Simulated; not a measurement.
# F10Ag2Si2, a composed functional: a self-consistent calculation at fixed positions

Program: an electronic-structure code (development build), plane waves with its own PAW datasets. The cell is a known structure type with other elements put in, at an estimated volume. It was generated, and needn't be a real material.

## Input

Lengths are in Å, energies in eV and positions fractional. Keys for the starting density, mixing and convergence are left out.

```yaml
crystal:
  lattice:
    - [6.851938, 0.0, 0.0]
    - [0.0, 6.851938, 0.0]
    - [0.0, 0.0, 4.102878]
  atoms:
    - { symbol: F, position: [0.3136, 0.5914, 0.1984] }
    - { symbol: F, position: [0.9086, 0.3136, 0.1984] }
    - { symbol: F, position: [0.1864, 0.9086, 0.1984] }
    - { symbol: F, position: [0.5914, 0.1864, 0.1984] }
    - { symbol: F, position: [0.6864, 0.4086, 0.8016] }
    - { symbol: F, position: [0.0914, 0.6864, 0.8016] }
    - { symbol: F, position: [0.8136, 0.0914, 0.8016] }
    - { symbol: F, position: [0.4086, 0.8136, 0.8016] }
    - { symbol: F, position: [0.25, 0.25, 0.6934] }
    - { symbol: F, position: [0.75, 0.75, 0.3066] }
    - { symbol: Ag, position: [0.25, 0.25, 0.19236] }
    - { symbol: Ag, position: [0.75, 0.75, 0.80764] }
    - { symbol: Si, position: [0.25, 0.75, 0.0] }
    - { symbol: Si, position: [0.75, 0.25, 0.0] }
kpoints:
  mp_grid: { grid: [3, 3, 5], shift: [0.5, 0.5, 0.5] }
magnetization:
  spin_polarized: false
scf:
  occupations: { method: cold, width: 0.0216 }
  lower_state_search: "off"
hamiltonian:
  pseudopotentials: { kind: paw }
  xc: { exchange: { pbe: 0.24, rpbe: 0.76 }, correlation: vwn5 }
basis:
  ecutwfc: 420
```

## Result

- Free energy: -24799.3340 eV per cell, -1771.3810 eV per atom (its zero depends on the PAW datasets)
- Energy extrapolated to zero smearing: -24799.3340 eV per cell
- Valence electrons: 116
- k-points at the start of the run: 9
- Spin: not polarised

Electrons near each atom are the smooth valence density's integral over a sphere (radii in Å: F 0.96, Ag 1.40, Si 1.40). The spheres may overlap, only waves up to 11 Å⁻¹ are summed, and the values aren't ionic charges.

| Atom | Electrons |
|---|---|
| F 1 | 6.97 |
| F 2 | 6.97 |
| F 3 | 6.97 |
| F 4 | 6.97 |
| F 5 | 6.97 |
| F 6 | 6.97 |
| F 7 | 6.97 |
| F 8 | 6.97 |
| F 9 | 6.76 |
| F 10 | 6.76 |
| Ag 11 | 18.19 |
| Ag 12 | 18.19 |
| Si 13 | 12.88 |
| Si 14 | 12.88 |

Long-wave Fourier components of the smooth valence density, as its integral over the cell times exp(-iG·r), in electrons:

| h k l | d, Å | Re | Im |
|---|---|---|---|
| 1 1 0 | 4.845 | -15.3 | 0.00 |
| 1 -1 0 | 4.845 | 15.3 | 0.00 |
| 0 0 1 | 4.103 | 25.4 | 0.00 |
| 0 1 1 | 3.520 | -23.5 | 0.00 |
| 0 1 -1 | 3.520 | 23.5 | 0.00 |
| 1 0 1 | 3.520 | -23.5 | 0.00 |
| 1 0 -1 | 3.520 | 23.5 | 0.00 |
| 0 2 0 | 3.426 | -48.7 | 0.00 |
| 2 0 0 | 3.426 | -48.7 | 0.00 |
| 1 1 1 | 3.131 | 3.88 | 0.00 |
| 1 1 -1 | 3.131 | 3.88 | 0.00 |
| 1 -1 1 | 3.131 | -3.88 | 0.00 |
| 1 -1 -1 | 3.131 | -3.88 | 0.00 |
| 0 2 1 | 2.630 | -7.80 | 0.00 |

This state isn't known to be the ground state.
